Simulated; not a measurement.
# Ag2I2, PBE0: a self-consistent calculation at fixed positions

Program: an electronic-structure code (development build), plane waves with its own PAW datasets. The cell is strained, with displaced atoms. It was generated, and needn't be a real material.

## Input

Lengths are in Å, energies in eV and positions fractional. Keys for the starting density, mixing and convergence are left out.

```yaml
crystal:
  lattice:
    - [4.563899, 0.025848, -0.00486]
    - [-2.259565, 3.969423, -0.00937]
    - [-0.007969, -0.022343, 7.531226]
  atoms:
    - { symbol: Ag, position: [0.313916, 0.604129, 0.062949] }
    - { symbol: Ag, position: [0.637704, 0.36347, 0.478444] }
    - { symbol: I, position: [0.335517, 0.561632, 0.363569] }
    - { symbol: I, position: [0.572879, 0.342617, 0.888238] }
kpoints:
  mp_grid: { grid: [3, 3, 1], shift: [0, 0, 0] }
magnetization:
  spin_polarized: false
scf:
  occupations: { method: fermi_dirac }
hamiltonian:
  pseudopotentials: { kind: paw }
  xc: pbe0
basis:
  ecutwfc: 420
```

## Result

The hybrid ran on the mesh above. Its free energy and density were then corrected to a 5×5×3 mesh, by adding the change that a PBE run showed between the two meshes.

- Free energy: -30217.8568 eV per cell, -7554.4642 eV per atom (its zero depends on the PAW datasets)
- Valence electrons: 72
- k-points at the start of the run: 5
- Spin: not polarised

Electrons near each atom are the smooth valence density's integral over a sphere (radii in Å: Ag 1.40, I 1.40). The spheres may overlap, only waves up to 11 Å⁻¹ are summed, and the values aren't ionic charges.

| Atom | Electrons |
|---|---|
| Ag 1 | 18.41 |
| Ag 2 | 18.35 |
| I 3 | 15.68 |
| I 4 | 15.21 |

Long-wave Fourier components of the smooth valence density, as its integral over the cell times exp(-iG·r), in electrons:

| h k l | d, Å | Re | Im |
|---|---|---|---|
| 0 0 1 | 7.531 | 0.56 | -10.8 |
| 0 1 0 | 3.982 | -39.8 | -7.87 |
| 1 0 0 | 3.979 | -32.9 | -7.54 |
| 1 -1 0 | 3.941 | -2.46 | -0.38 |
| 0 0 2 | 3.766 | 24.3 | 17.3 |
| 0 1 -1 | 3.529 | -10.3 | -1.36 |
| 1 0 -1 | 3.525 | 14.2 | -13.2 |
| 0 1 1 | 3.512 | 12.2 | 17.6 |
| 1 0 1 | 3.511 | -14.2 | -10.9 |
| 1 -1 1 | 3.493 | 18.0 | 11.3 |
| 1 -1 -1 | 3.490 | -20.3 | 8.80 |
| 0 1 -2 | 2.744 | -25.4 | 3.61 |
| 1 0 -2 | 2.741 | -5.00 | 14.5 |
| 1 0 2 | 2.728 | -17.6 | -8.79 |

This state isn't known to be the ground state.
